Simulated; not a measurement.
# Bi2O6Al2, r2SCAN: a self-consistent calculation at fixed positions

Program: an electronic-structure code (development build), plane waves with its own PAW datasets. The cell matches entry 4002369 of the Crystallography Open Database, at 1.006 times its volume per atom.

## Input

Lengths are in Å, energies in eV and positions fractional. Keys for the starting density, mixing and convergence are left out.

```yaml
crystal:
  lattice:
    - [2.693531, 4.665327, 0.0]
    - [-2.693531, 4.665327, 0.0]
    - [0.0, -3.110218, 4.474085]
  atoms:
    - { symbol: Bi, position: [0.0, 0.0, 0.0] }
    - { symbol: Bi, position: [0.5, 0.5, 0.5] }
    - { symbol: O, position: [0.4907, 0.4354, 0.8743] }
    - { symbol: O, position: [0.9482, 0.4907, 0.8743] }
    - { symbol: O, position: [0.4354, 0.9482, 0.8743] }
    - { symbol: O, position: [0.4482, 0.9354, 0.3743] }
    - { symbol: O, position: [0.9354, 0.9907, 0.3743] }
    - { symbol: O, position: [0.9907, 0.4482, 0.3743] }
    - { symbol: Al, position: [0.2222, 0.2222, 0.6666] }
    - { symbol: Al, position: [0.7222, 0.7222, 0.1666] }
kpoints:
  mp_grid: { grid: [4, 4, 4], shift: [0.0, 0.0, 0.0] }
magnetization:
  spin_polarized: false
scf:
  occupations: { method: fermi_dirac }
  lower_state_search: "off"
hamiltonian:
  pseudopotentials: { kind: paw }
  xc: r2scan
basis:
  ecutwfc: 500
```

## Result

- Free energy: -29321.4532 eV per cell, -2932.1453 eV per atom (its zero depends on the PAW datasets)
- Energy extrapolated to zero smearing: -29321.4532 eV per cell
- Valence electrons: 72
- k-points at the start of the run: 13
- Spin: not polarised

Electrons near each atom are the smooth valence density's integral over a sphere (radii in Å: Bi 1.40, O 0.95, Al 1.40). The spheres may overlap, only waves up to 11 Å⁻¹ are summed, and the values aren't ionic charges.

| Atom | Electrons |
|---|---|
| Bi 1 | 12.65 |
| Bi 2 | 12.65 |
| O 3 | 5.81 |
| O 4 | 5.81 |
| O 5 | 5.81 |
| O 6 | 5.81 |
| O 7 | 5.81 |
| O 8 | 5.81 |
| Al 9 | 3.71 |
| Al 10 | 3.71 |

Long-wave Fourier components of the smooth valence density, as its integral over the cell times exp(-iG·r), in electrons:

| h k l | d, Å | Re | Im |
|---|---|---|---|
| 0 1 -1 | 3.831 | 9.56 | 6.66 |
| 1 0 -1 | 3.831 | 9.56 | 6.66 |
| 1 1 0 | 3.831 | 9.56 | -6.66 |
| 1 1 -2 | 2.724 | 9.51 | 6.19 |
| 0 1 1 | 2.724 | 9.51 | -6.19 |
| 1 0 1 | 2.724 | 9.51 | -6.19 |
| 1 2 -1 | 2.693 | 5.77 | 0.00 |
| 1 -1 0 | 2.693 | 5.77 | 0.00 |
| 2 1 -1 | 2.693 | 5.77 | 0.00 |
| 1 2 0 | 2.308 | 3.60 | -3.52 |
| 1 2 -2 | 2.308 | -3.60 | -3.52 |
| 1 -1 1 | 2.308 | 3.60 | -3.52 |
| 1 -1 -1 | 2.308 | -3.60 | -3.52 |
| 2 1 0 | 2.308 | -3.60 | 3.52 |

This state isn't known to be the ground state.
